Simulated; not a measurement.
# Na6Pb2C4, a composed functional: a self-consistent calculation at fixed positions

Program: an electronic-structure code (development build), plane waves with its own PAW datasets. The cell is a known structure type with other elements put in, at an estimated volume, with no exact symmetry. It was generated, and needn't be a real material.

## Input

Lengths are in Å, energies in eV and positions fractional. Keys for the starting density, mixing and convergence are left out.

```yaml
crystal:
  lattice:
    - [1.75384997, 3.11811164, -0.05310814]
    - [-1.72247836, 3.10000007, 0.01746579]
    - [-0.43704881, -0.12743394, 21.86416323]
  atoms:
    - { symbol: Na, position: [0.326656, 0.309412, 0.11992] }
    - { symbol: Na, position: [0.644209, 0.656112, 0.628848] }
    - { symbol: Na, position: [0.350771, 0.311465, 0.360058] }
    - { symbol: Na, position: [0.670927, 0.663253, 0.859802] }
    - { symbol: Na, position: [0.98357, 0.006005, 0.493506] }
    - { symbol: Na, position: [0.032635, 0.933463, 0.000328] }
    - { symbol: Pb, position: [0.061247, 0.037349, 0.756089] }
    - { symbol: Pb, position: [0.870667, 0.070611, 0.245274] }
    - { symbol: C, position: [0.697048, 0.561883, 0.075885] }
    - { symbol: C, position: [0.272046, 0.330124, 0.564058] }
    - { symbol: C, position: [0.616403, 0.731583, 0.431666] }
    - { symbol: C, position: [0.387709, 0.221679, 0.923419] }
kpoints:
  mp_grid: { grid: [6, 6, 1], shift: [0.5, 0.0, 0.5] }
magnetization:
  spin_polarized: false
scf:
  occupations: { method: fermi_dirac }
  lower_state_search: "off"
hamiltonian:
  pseudopotentials: { kind: paw }
  xc: { exchange: r2scan, correlation: pbesol }
basis:
  ecutwfc: 500
```

## Result

- Free energy: -33802.6959 eV per cell, -2816.8913 eV per atom (its zero depends on the PAW datasets)
- Energy extrapolated to zero smearing: -33802.5176 eV per cell
- Valence electrons: 98
- k-points at the start of the run: 18
- Spin: not polarised

Electrons near each atom are the smooth valence density's integral over a sphere (radii in Å: Na 1.40, Pb 1.40, C 1.06). The spheres may overlap, only waves up to 11 Å⁻¹ are summed, and the values aren't ionic charges.

| Atom | Electrons |
|---|---|
| Na 1 | 8.65 |
| Na 2 | 8.39 |
| Na 3 | 8.40 |
| Na 4 | 8.52 |
| Na 5 | 8.51 |
| Na 6 | 8.38 |
| Pb 7 | 11.99 |
| Pb 8 | 11.97 |
| C 9 | 3.24 |
| C 10 | 3.15 |
| C 11 | 3.16 |
| C 12 | 3.15 |

Long-wave Fourier components of the smooth valence density, as its integral over the cell times exp(-iG·r), in electrons:

| h k l | d, Å | Re | Im |
|---|---|---|---|
| 0 0 1 | 21.850 | 1.08 | -0.10 |
| 0 0 2 | 10.925 | -2.37 | 0.77 |
| 0 0 3 | 7.283 | -2.89 | -2.17 |
| 0 0 4 | 5.462 | 4.56 | -5.37 |
| 0 0 5 | 4.370 | 0.57 | -3.08 |
| 0 0 6 | 3.642 | -5.73 | 3.73 |
| 0 0 7 | 3.121 | -5.27 | 0.37 |
| 1 1 0 | 3.109 | 8.13 | -2.68 |
| 1 1 -1 | 3.083 | -21.2 | 1.87 |
| 1 1 1 | 3.073 | 20.9 | 0.74 |
| 1 0 0 | 3.046 | 6.52 | 1.78 |
| 1 0 -1 | 3.033 | 6.00 | -2.80 |
| 0 1 0 | 3.020 | 11.7 | -4.78 |
| 0 1 1 | 3.004 | -15.9 | -0.09 |

This state isn't known to be the ground state.
